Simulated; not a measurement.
# Sb4Ru2, PBE: a self-consistent calculation at fixed positions

Program: an electronic-structure code (development build), plane waves with its own PAW datasets. The cell is a known structure type with other elements put in, at an estimated volume. It was generated, and needn't be a real material.

## Input

Lengths are in Å, energies in eV and positions fractional. Keys for the starting density, mixing and convergence are left out.

```yaml
crystal:
  lattice:
    - [-3.282625, 3.282625, 2.814342]
    - [3.282625, -3.282625, 2.814342]
    - [3.282625, 3.282625, -2.814342]
  atoms:
    - { symbol: Sb, position: [0.658, 0.158, 0.816] }
    - { symbol: Sb, position: [0.158, 0.342, 0.5] }
    - { symbol: Sb, position: [0.342, 0.842, 0.184] }
    - { symbol: Sb, position: [0.842, 0.658, 0.5] }
    - { symbol: Ru, position: [0.25, 0.25, 0.0] }
    - { symbol: Ru, position: [0.75, 0.75, 0.0] }
kpoints:
  mp_grid: { grid: [4, 4, 4], shift: [0.0, 0.0, 0.0] }
magnetization:
  spin_polarized: false
scf:
  occupations: { method: gaussian, width: 0.0882 }
  lower_state_search: "off"
hamiltonian:
  pseudopotentials: { kind: paw }
  xc: pbe
basis:
  ecutwfc: 420
```

## Result

- Free energy: -37695.1015 eV per cell, -6282.5169 eV per atom (its zero depends on the PAW datasets)
- Energy extrapolated to zero smearing: -37695.0978 eV per cell
- Valence electrons: 92
- k-points at the start of the run: 13
- Spin: not polarised

Electrons near each atom are the smooth valence density's integral over a sphere (radii in Å: Sb 1.40, Ru 1.40). The spheres may overlap, only waves up to 11 Å⁻¹ are summed, and the values aren't ionic charges.

| Atom | Electrons |
|---|---|
| Sb 1 | 13.12 |
| Sb 2 | 13.12 |
| Sb 3 | 13.12 |
| Sb 4 | 13.12 |
| Ru 5 | 15.19 |
| Ru 6 | 15.19 |

Long-wave Fourier components of the smooth valence density, as its integral over the cell times exp(-iG·r), in electrons:

| h k l | d, Å | Re | Im |
|---|---|---|---|
| 0 0 1 | 4.642 | 11.8 | 0.00 |
| 1 -1 0 | 4.642 | 11.8 | 0.00 |
| 1 -1 1 | 3.283 | 5.66 | 0.00 |
| 1 -1 -1 | 3.283 | 5.66 | 0.00 |
| 1 1 -1 | 2.814 | 15.2 | 0.00 |
| 0 1 1 | 2.603 | 23.9 | 0.00 |
| 0 1 -2 | 2.603 | -23.9 | 0.00 |
| 1 0 1 | 2.603 | -23.9 | 0.00 |
| 1 0 -2 | 2.603 | 23.9 | 0.00 |
| 1 -2 0 | 2.603 | -23.9 | 0.00 |
| 1 -2 1 | 2.603 | 23.9 | 0.00 |
| 2 -1 0 | 2.603 | 23.9 | 0.00 |
| 2 -1 -1 | 2.603 | -23.9 | 0.00 |
| 0 2 -1 | 2.407 | -23.8 | 0.00 |

This state isn't known to be the ground state.
